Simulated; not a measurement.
# AgRh2Ge2, r2SCAN: a self-consistent calculation at fixed positions

Program: an electronic-structure code (development build), plane waves with its own PAW datasets. The cell is a known structure type with other elements put in, at an estimated volume. It was generated, and needn't be a real material.

## Input

Lengths are in Å, energies in eV and positions fractional. Keys for the starting density, mixing and convergence are left out.

```yaml
crystal:
  lattice:
    - [0.0, 3.969044, 0.0]
    - [3.969044, 0.0, 0.0]
    - [1.984522, 1.984522, -4.951986]
  atoms:
    - { symbol: Ag, position: [0.0, 0.0, 0.0] }
    - { symbol: Rh, position: [0.75, 0.25, 0.5] }
    - { symbol: Rh, position: [0.25, 0.75, 0.5] }
    - { symbol: Ge, position: [0.3755, 0.3755, 0.249] }
    - { symbol: Ge, position: [0.6245, 0.6245, 0.751] }
kpoints:
  mp_grid: { grid: [5, 5, 4], shift: [0.0, 0.0, 0.0] }
magnetization:
  spin_polarized: false
scf:
  occupations: { method: fermi_dirac }
  lower_state_search: "off"
hamiltonian:
  pseudopotentials: { kind: paw }
  xc: r2scan
basis:
  ecutwfc: 500
```

## Result

- Free energy: -29041.3754 eV per cell, -5808.2751 eV per atom (its zero depends on the PAW datasets)
- Energy extrapolated to zero smearing: -29041.3370 eV per cell
- Valence electrons: 81
- k-points at the start of the run: 33
- Spin: not polarised

Electrons near each atom are the smooth valence density's integral over a sphere (radii in Å: Ag 1.40, Rh 1.40, Ge 1.40). The spheres may overlap, only waves up to 11 Å⁻¹ are summed, and the values aren't ionic charges.

| Atom | Electrons |
|---|---|
| Ag 1 | 17.97 |
| Rh 2 | 16.68 |
| Rh 3 | 16.68 |
| Ge 4 | 13.60 |
| Ge 5 | 13.60 |

Long-wave Fourier components of the smooth valence density, as its integral over the cell times exp(-iG·r), in electrons:

| h k l | d, Å | Re | Im |
|---|---|---|---|
| 0 0 1 | 4.952 | -12.2 | 0.00 |
| 0 1 0 | 3.684 | -0.88 | 0.00 |
| 1 0 0 | 3.684 | -0.88 | 0.00 |
| 0 1 1 | 3.684 | -0.88 | 0.00 |
| 1 0 1 | 3.684 | -0.88 | 0.00 |
| 1 1 1 | 2.807 | 10.3 | 0.00 |
| 1 -1 0 | 2.807 | 10.4 | 0.00 |
| 0 1 -1 | 2.538 | 23.3 | 0.00 |
| 1 0 -1 | 2.538 | 23.3 | 0.00 |
| 0 1 2 | 2.538 | 23.3 | 0.00 |
| 1 0 2 | 2.538 | 23.3 | 0.00 |
| 0 0 2 | 2.476 | 11.3 | 0.00 |
| 1 1 0 | 2.442 | 28.2 | 0.00 |
| 1 1 2 | 2.442 | 28.2 | 0.00 |

This state isn't known to be the ground state.
